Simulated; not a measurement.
# I2La2O4H8, r2SCAN: a self-consistent calculation at fixed positions

Program: an electronic-structure code (development build), plane waves with its own PAW datasets. The cell is a slab in vacuum. It was generated, and needn't be a real material.

## Input

Lengths are in Å, energies in eV and positions fractional. Keys for the starting density, mixing and convergence are left out.

```yaml
crystal:
  lattice:
    - [6.273326, 0.0, 0.0]
    - [-3.197961, 6.544061, 0.0]
    - [0.0, 0.0, 15.018572]
  atoms:
    - { symbol: I, position: [0.044803, 0.779144, 0.091768] }
    - { symbol: I, position: [0.537499, 0.779062, 0.349105] }
    - { symbol: La, position: [0.635645, 0.41471, 0.218001] }
    - { symbol: La, position: [0.971985, 0.111912, 0.230747] }
    - { symbol: O, position: [0.2669, 0.369979, 0.131262] }
    - { symbol: O, position: [0.339074, 0.166017, 0.325477] }
    - { symbol: O, position: [0.934265, 0.386192, 0.320876] }
    - { symbol: O, position: [0.673134, 0.161379, 0.135463] }
    - { symbol: H, position: [0.079062, 0.530542, 0.329905] }
    - { symbol: H, position: [0.51281, 0.036384, 0.12025] }
    - { symbol: H, position: [0.860828, 0.3557, 0.386351] }
    - { symbol: H, position: [0.742422, 0.198022, 0.061537] }
    - { symbol: H, position: [0.204423, 0.294252, 0.066763] }
    - { symbol: H, position: [0.377324, 0.219001, 0.370684] }
    - { symbol: H, position: [0.231043, 0.508241, 0.131831] }
    - { symbol: H, position: [0.379083, 0.047213, 0.315912] }
kpoints:
  mp_grid: { grid: [3, 3, 1], shift: [0.5, 0.0, 0.0] }
magnetization:
  spin_polarized: false
scf:
  occupations: { method: fermi_dirac }
  lower_state_search: "off"
hamiltonian:
  pseudopotentials: { kind: paw }
  xc: r2scan
basis:
  ecutwfc: 500
```

## Result

- Free energy: -29987.2601 eV per cell, -1874.2038 eV per atom (its zero depends on the PAW datasets)
- Energy extrapolated to zero smearing: -29987.1065 eV per cell
- Valence electrons: 88
- k-points at the start of the run: 5
- Spin: not polarised

Electrons near each atom are the smooth valence density's integral over a sphere (radii in Å: I 1.40, La 1.40, O 0.95, H 0.66). The spheres may overlap, only waves up to 11 Å⁻¹ are summed, and the values aren't ionic charges.

| Atom | Electrons |
|---|---|
| I 1 | 15.10 |
| I 2 | 15.11 |
| La 3 | 8.29 |
| La 4 | 8.25 |
| O 5 | 5.84 |
| O 6 | 6.22 |
| O 7 | 5.90 |
| O 8 | 5.87 |
| H 9 | 0.84 |
| H 10 | 0.86 |
| H 11 | 0.82 |
| H 12 | 0.67 |
| H 13 | 0.76 |
| H 14 | 1.75 |
| H 15 | 0.72 |
| H 16 | 0.92 |

Long-wave Fourier components of the smooth valence density, as its integral over the cell times exp(-iG·r), in electrons:

| h k l | d, Å | Re | Im |
|---|---|---|---|
| 0 0 1 | 15.019 | 11.2 | -67.7 |
| 0 0 2 | 7.509 | -23.7 | -7.35 |
| 0 1 0 | 6.544 | 2.03 | -0.95 |
| 0 1 1 | 5.999 | -5.23 | -1.29 |
| 0 1 -1 | 5.999 | 5.89 | 0.32 |
| 1 -1 0 | 5.678 | -0.57 | -0.82 |
| 1 0 0 | 5.636 | 1.01 | 2.16 |
| 1 -1 1 | 5.311 | 1.78 | -16.1 |
| 1 -1 -1 | 5.311 | -2.37 | -14.5 |
| 1 0 1 | 5.277 | 19.7 | -1.33 |
| 1 0 -1 | 5.277 | 12.5 | -5.38 |
| 0 0 3 | 5.006 | 8.08 | -12.2 |
| 0 1 2 | 4.934 | -3.33 | 14.7 |
| 0 1 -2 | 4.934 | 6.29 | 13.3 |

This state isn't known to be the ground state.
